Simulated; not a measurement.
# OH2, a composed functional: a self-consistent calculation at fixed positions

Program: an electronic-structure code (development build), plane waves with its own PAW datasets. The system is an isolated atom, molecule or cluster in a periodic box.

## Input

Lengths are in Å, energies in eV and positions fractional. Keys for the starting density, mixing and convergence are left out.

```yaml
crystal:
  lattice:
    - [8.623535, 0.0, 0.0]
    - [0.0, 7.583074, 0.0]
    - [0.0, 0.0, 7.8448]
  atoms:
    - { symbol: O, position: [0.488965712, 0.527049931, 0.457171042] }
    - { symbol: H, position: [0.415886896, 0.523497705, 0.542828958] }
    - { symbol: H, position: [0.584113104, 0.472950069, 0.500706696] }
kpoints:
  mp_grid: { grid: [1, 1, 1], shift: [0, 0, 0] }
magnetization:
  spin_polarized: false
scf:
  occupations: { method: fixed }
hamiltonian:
  pseudopotentials: { kind: paw }
  xc:
    exchange: hjs_pbesol
    correlation: pbesol
    exx: { coeff: 0.167, omega: 0.203 }
basis:
  ecutwfc: 420
```

## Result

- Free energy: -593.4518 eV per cell, -197.8173 eV per atom (its zero depends on the PAW datasets)
- Valence electrons: 8
- k-points at the start of the run: 1
- Spin: not polarised

Electrons near each atom are the smooth valence density's integral over a sphere (radii in Å: O 0.95, H 0.66). The spheres may overlap, only waves up to 11 Å⁻¹ are summed, and the values aren't ionic charges.

| Atom | Electrons |
|---|---|
| O 1 | 6.01 |
| H 2 | 1.18 |
| H 3 | 1.02 |

Long-wave Fourier components of the smooth valence density, as its integral over the cell times exp(-iG·r), in electrons:

| h k l | d, Å | Re | Im |
|---|---|---|---|
| 1 0 0 | 8.623 | -7.47 | -0.44 |
| 0 0 1 | 7.845 | -7.29 | -1.50 |
| 0 1 0 | 7.583 | -7.38 | 1.04 |
| 1 0 1 | 5.803 | 6.76 | 1.83 |
| 1 0 -1 | 5.803 | 6.87 | -1.06 |
| 1 1 0 | 5.695 | 7.03 | -0.58 |
| 1 -1 0 | 5.695 | 6.78 | 1.41 |
| 0 1 1 | 5.452 | 6.98 | 0.44 |
| 0 1 -1 | 5.452 | 6.52 | -2.33 |
| 1 1 1 | 4.608 | -6.61 | -0.80 |
| 1 1 -1 | 4.608 | -6.26 | 1.89 |
| 1 -1 1 | 4.608 | -5.92 | -2.60 |
| 1 -1 -1 | 4.608 | -6.47 | 0.07 |
| 2 0 0 | 4.312 | 6.12 | 0.77 |

This state isn't known to be the ground state.
